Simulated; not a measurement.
# Y3Sn9, a composed functional: a self-consistent calculation at fixed positions

Program: an electronic-structure code (development build), plane waves with its own PAW datasets. The cell is a slab in vacuum. It was generated, and needn't be a real material.

## Input

Lengths are in Å, energies in eV and positions fractional. Keys for the starting density, mixing and convergence are left out.

```yaml
crystal:
  lattice:
    - [4.687641, 0.0, 0.0]
    - [-0.028413, 4.585463, 0.0]
    - [0.0, 0.0, 22.407769]
  atoms:
    - { symbol: "Y", position: [0.983126, 0.998487, 0.054425] }
    - { symbol: "Y", position: [0.001861, 0.992201, 0.264223] }
    - { symbol: "Y", position: [0.991529, 0.002282, 0.460054] }
    - { symbol: Sn, position: [0.533526, 0.976985, 0.153737] }
    - { symbol: Sn, position: [0.516535, 0.975613, 0.35305] }
    - { symbol: Sn, position: [0.516726, 0.982429, 0.564962] }
    - { symbol: Sn, position: [0.542538, 0.530534, 0.053465] }
    - { symbol: Sn, position: [0.515528, 0.520023, 0.267659] }
    - { symbol: Sn, position: [0.556205, 0.441987, 0.457647] }
    - { symbol: Sn, position: [0.040987, 0.434117, 0.152825] }
    - { symbol: Sn, position: [0.988232, 0.516965, 0.363645] }
    - { symbol: Sn, position: [0.99048, 0.453778, 0.562544] }
kpoints:
  mp_grid: { grid: [4, 4, 1], shift: [0.5, 0.0, 0.0] }
magnetization:
  spin_polarized: false
scf:
  occupations: { method: fermi_dirac, width: 0.016 }
  lower_state_search: "off"
hamiltonian:
  pseudopotentials: { kind: paw }
  xc:
    exchange: { pbe: { weight: 1.0, kappa: 0.963, mu: 0.1422 } }
    correlation: pbesol
basis:
  ecutwfc: 420
```

## Result

- Free energy: -65138.4675 eV per cell, -5428.2056 eV per atom (its zero depends on the PAW datasets)
- Energy extrapolated to zero smearing: -65138.4636 eV per cell
- Valence electrons: 159
- k-points at the start of the run: 8
- Spin: not polarised

Electrons near each atom are the smooth valence density's integral over a sphere (radii in Å: Y 1.40, Sn 1.40). The spheres may overlap, only waves up to 11 Å⁻¹ are summed, and the values aren't ionic charges.

| Atom | Electrons |
|---|---|
| Y 1 | 8.87 |
| Y 2 | 8.93 |
| Y 3 | 8.96 |
| Sn 4 | 12.26 |
| Sn 5 | 12.37 |
| Sn 6 | 12.15 |
| Sn 7 | 12.27 |
| Sn 8 | 12.33 |
| Sn 9 | 12.33 |
| Sn 10 | 12.26 |
| Sn 11 | 12.36 |
| Sn 12 | 12.17 |

Long-wave Fourier components of the smooth valence density, as its integral over the cell times exp(-iG·r), in electrons:

| h k l | d, Å | Re | Im |
|---|---|---|---|
| 0 0 1 | 22.408 | -30.2 | -72.4 |
| 0 0 2 | 11.204 | 19.5 | -16.5 |
| 0 0 3 | 7.469 | -8.63 | -7.48 |
| 0 0 4 | 5.602 | -6.48 | -27.9 |
| 1 0 0 | 4.688 | -8.59 | 12.1 |
| 1 0 1 | 4.588 | 3.00 | 1.34 |
| 1 0 -1 | 4.588 | -4.35 | -8.86 |
| 0 1 0 | 4.585 | -7.57 | -1.98 |
| 0 1 1 | 4.492 | 2.50 | 7.98 |
| 0 1 -1 | 4.492 | -1.41 | 0.13 |
| 0 0 5 | 4.482 | 0.45 | 9.27 |
| 1 0 2 | 4.324 | -0.77 | 6.05 |
| 1 0 -2 | 4.324 | 1.25 | 6.49 |
| 0 1 2 | 4.244 | -6.82 | -6.43 |

This state isn't known to be the ground state.
